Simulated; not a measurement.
# S2TlIr2, PBE: a self-consistent calculation at fixed positions

Program: an electronic-structure code (development build), plane waves with its own PAW datasets. The cell is a known structure type with other elements put in, then strained and with its atoms displaced. It was generated, and needn't be a real material.

## Input

Lengths are in Å, energies in eV and positions fractional. Keys for the starting density, mixing and convergence are left out.

```yaml
crystal:
  lattice:
    - [-0.112501, 3.795677, 0.010008]
    - [3.768333, -0.112501, -0.065639]
    - [1.941578, 1.824258, -6.952281]
  atoms:
    - { symbol: S, position: [0.288166, 0.365669, 0.311611] }
    - { symbol: S, position: [0.650924, 0.664103, 0.707913] }
    - { symbol: Tl, position: [0.992182, 0.955314, 0.99527] }
    - { symbol: Ir, position: [0.757091, 0.264376, 0.499947] }
    - { symbol: Ir, position: [0.260186, 0.76236, 0.480988] }
kpoints:
  mp_grid: { grid: [5, 5, 3], shift: [0.0, 0.5, 0.0] }
magnetization:
  spin_polarized: false
scf:
  occupations: { method: fermi_dirac }
  lower_state_search: "off"
hamiltonian:
  pseudopotentials: { kind: paw }
  xc: pbe
basis:
  ecutwfc: 420
```

## Result

- Free energy: -37117.7628 eV per cell, -7423.5526 eV per atom (its zero depends on the PAW datasets)
- Energy extrapolated to zero smearing: -37117.6966 eV per cell
- Valence electrons: 59
- k-points at the start of the run: 38
- Spin: not polarised

Electrons near each atom are the smooth valence density's integral over a sphere (radii in Å: S 1.32, Tl 1.40, Ir 1.40). The spheres may overlap, only waves up to 11 Å⁻¹ are summed, and the values aren't ionic charges.

| Atom | Electrons |
|---|---|
| S 1 | 6.10 |
| S 2 | 5.56 |
| Tl 3 | 11.15 |
| Ir 4 | 16.53 |
| Ir 5 | 16.47 |

Long-wave Fourier components of the smooth valence density, as its integral over the cell times exp(-iG·r), in electrons:

| h k l | d, Å | Re | Im |
|---|---|---|---|
| 0 0 1 | 6.921 | -22.3 | -1.29 |
| 0 1 1 | 3.661 | 5.55 | 3.04 |
| 1 0 0 | 3.659 | 5.26 | -0.08 |
| 1 0 1 | 3.653 | 2.15 | -0.01 |
| 0 1 0 | 3.600 | 3.76 | 2.67 |
| 0 0 2 | 3.461 | 25.0 | 3.83 |
| 0 1 2 | 2.965 | 8.58 | 1.17 |
| 1 0 -1 | 2.934 | 12.7 | 1.15 |
| 1 0 2 | 2.924 | 13.1 | 1.15 |
| 0 1 -1 | 2.869 | 9.82 | 1.66 |
| 1 -1 0 | 2.753 | -7.99 | -0.71 |
| 1 1 1 | 2.594 | -7.64 | 3.53 |
| 1 -1 -1 | 2.582 | 20.7 | -2.70 |
| 1 -1 1 | 2.534 | 21.5 | 0.21 |

This state isn't known to be the ground state.
